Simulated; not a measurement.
# Cu5Ru, PBE +U: a self-consistent calculation at fixed positions

Program: an electronic-structure code (development build), plane waves with its own PAW datasets. The cell is a known structure type with other elements put in, at an estimated volume. It was generated, and needn't be a real material.

## Input

Lengths are in Å, energies in eV and positions fractional. Keys for the starting density, mixing and convergence are left out.

```yaml
crystal:
  lattice:
    - [4.683733, 0.0, 0.0]
    - [-2.341867, 4.056235, 0.0]
    - [0.0, 0.0, 3.834017]
  atoms:
    - { symbol: Cu, position: [0.5, 0.0, 0.5] }
    - { symbol: Cu, position: [0.5, 0.5, 0.5] }
    - { symbol: Cu, position: [0.0, 0.5, 0.5] }
    - { symbol: Cu, position: [0.3333, 0.6667, 0.0] }
    - { symbol: Cu, position: [0.6666, 0.3333, 0.0] }
    - { symbol: Ru, position: [0.0, 0.0, 0.0] }
kpoints:
  mp_grid: { grid: [5, 5, 5], shift: [0.0, 0.0, 0.5] }
magnetization:
  spin_polarized: false
scf:
  occupations: { method: fermi_dirac }
  lower_state_search: "off"
hamiltonian:
  pseudopotentials: { kind: paw }
  xc: pbe
  hubbard: { projectors: atomic, sites: [{ species: Cu, l: d, u_eff: 4.68 }] }
basis:
  ecutwfc: 420
```

## Result

- Free energy: -39000.0908 eV per cell, -6500.0151 eV per atom (its zero depends on the PAW datasets)
- Energy extrapolated to zero smearing: -39000.0304 eV per cell
- Valence electrons: 111
- k-points at the start of the run: 27
- Spin: not polarised

Electrons near each atom are the smooth valence density's integral over a sphere (radii in Å: Cu 1.40, Ru 1.40). The spheres may overlap, only waves up to 11 Å⁻¹ are summed, and the values aren't ionic charges.

| Atom | Electrons |
|---|---|
| Cu 1 | 19.01 |
| Cu 2 | 19.01 |
| Cu 3 | 19.01 |
| Cu 4 | 19.08 |
| Cu 5 | 19.08 |
| Ru 6 | 14.82 |

Eigenvalues of the Hubbard occupation matrices (for one spin):

- Cu 1 3d: 0.99 0.99 0.99 0.99 0.99
- Cu 2 3d: 0.99 0.99 0.99 0.99 0.99
- Cu 3 3d: 0.99 0.99 0.99 0.99 0.99
- Cu 4 3d: 0.98 0.99 0.99 0.99 0.99
- Cu 5 3d: 0.98 0.99 0.99 0.99 0.99

Long-wave Fourier components of the smooth valence density, as its integral over the cell times exp(-iG·r), in electrons:

| h k l | d, Å | Re | Im |
|---|---|---|---|
| 0 1 0 | 4.056 | -20.6 | 0.00 |
| 1 0 0 | 4.056 | -20.6 | -0.01 |
| 1 -1 0 | 4.056 | -20.6 | -0.01 |
| 0 0 1 | 3.834 | -4.44 | 0.00 |
| 0 1 1 | 2.786 | 8.95 | 0.00 |
| 0 1 -1 | 2.786 | 8.95 | 0.00 |
| 1 0 1 | 2.786 | 8.95 | 0.00 |
| 1 0 -1 | 2.786 | 8.95 | 0.00 |
| 1 -1 1 | 2.786 | 8.95 | 0.00 |
| 1 -1 -1 | 2.786 | 8.95 | 0.00 |
| 1 1 0 | 2.342 | 20.0 | 0.01 |
| 1 -2 0 | 2.342 | 20.0 | 0.01 |
| 2 -1 0 | 2.342 | 20.0 | 0.02 |
| 0 2 0 | 2.028 | 28.9 | 0.00 |

This state isn't known to be the ground state.
